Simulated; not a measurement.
# H4Ca8C4, r2SCAN: a self-consistent calculation at fixed positions

Program: an electronic-structure code (development build), plane waves with its own PAW datasets. The cell is a known structure type with other elements put in, at an estimated volume. It was generated, and needn't be a real material.

## Input

Lengths are in Å, energies in eV and positions fractional. Keys for the starting density, mixing and convergence are left out.

```yaml
crystal:
  lattice:
    - [0.0, 5.001082, 5.001082]
    - [5.001082, 0.0, 5.001082]
    - [5.001082, 5.001082, 0.0]
  atoms:
    - { symbol: H, position: [0.0, 0.0, 0.0] }
    - { symbol: H, position: [0.5, 0.0, 0.0] }
    - { symbol: H, position: [0.0, 0.0, 0.5] }
    - { symbol: H, position: [0.0, 0.5, 0.0] }
    - { symbol: Ca, position: [0.25, 0.25, 0.25] }
    - { symbol: Ca, position: [0.25, 0.75, 0.75] }
    - { symbol: Ca, position: [0.25, 0.25, 0.75] }
    - { symbol: Ca, position: [0.75, 0.25, 0.75] }
    - { symbol: Ca, position: [0.75, 0.25, 0.25] }
    - { symbol: Ca, position: [0.75, 0.75, 0.75] }
    - { symbol: Ca, position: [0.25, 0.75, 0.25] }
    - { symbol: Ca, position: [0.75, 0.75, 0.25] }
    - { symbol: C, position: [0.5, 0.5, 0.5] }
    - { symbol: C, position: [0.0, 0.5, 0.5] }
    - { symbol: C, position: [0.5, 0.5, 0.0] }
    - { symbol: C, position: [0.5, 0.0, 0.5] }
kpoints:
  mp_grid: { grid: [3, 3, 3], shift: [0.0, 0.0, 0.0] }
magnetization:
  spin_polarized: false
scf:
  occupations: { method: fermi_dirac }
  lower_state_search: "off"
hamiltonian:
  pseudopotentials: { kind: paw }
  xc: r2scan
basis:
  ecutwfc: 500
```

## Result

- Free energy: -15642.4095 eV per cell, -977.6506 eV per atom (its zero depends on the PAW datasets)
- Energy extrapolated to zero smearing: -15642.2687 eV per cell
- Valence electrons: 100
- k-points at the start of the run: 4
- Spin: not polarised

Electrons near each atom are the smooth valence density's integral over a sphere (radii in Å: H 0.66, Ca 1.40, C 1.06). The spheres may overlap, only waves up to 11 Å⁻¹ are summed, and the values aren't ionic charges.

| Atom | Electrons |
|---|---|
| H 1 | 0.66 |
| H 2 | 0.66 |
| H 3 | 0.66 |
| H 4 | 0.66 |
| Ca 5 | 8.60 |
| Ca 6 | 8.60 |
| Ca 7 | 8.60 |
| Ca 8 | 8.60 |
| Ca 9 | 8.60 |
| Ca 10 | 8.60 |
| Ca 11 | 8.60 |
| Ca 12 | 8.60 |
| C 13 | 3.52 |
| C 14 | 3.52 |
| C 15 | 3.52 |
| C 16 | 3.52 |

Long-wave Fourier components of the smooth valence density, as its integral over the cell times exp(-iG·r), in electrons:

| h k l | d, Å | Re | Im |
|---|---|---|---|
| 1 1 1 | 5.775 | 5.76 | 0.00 |
| 0 0 1 | 5.775 | -5.76 | 0.00 |
| 0 1 0 | 5.775 | -5.76 | 0.00 |
| 1 0 0 | 5.775 | -5.76 | 0.00 |
| 1 2 1 | 3.536 | 0.34 | 0.00 |
| 2 1 1 | 3.536 | 0.34 | 0.00 |
| 0 1 -1 | 3.536 | -0.34 | 0.00 |
| 1 0 -1 | 3.536 | -0.34 | 0.00 |
| 1 1 2 | 3.536 | 0.34 | 0.00 |
| 1 -1 0 | 3.536 | -0.34 | 0.00 |
| 0 2 1 | 3.016 | -3.38 | 0.00 |
| 1 2 2 | 3.016 | -3.38 | 0.00 |
| 2 0 1 | 3.016 | -3.38 | 0.00 |
| 2 1 2 | 3.016 | -3.38 | 0.00 |

This state isn't known to be the ground state.
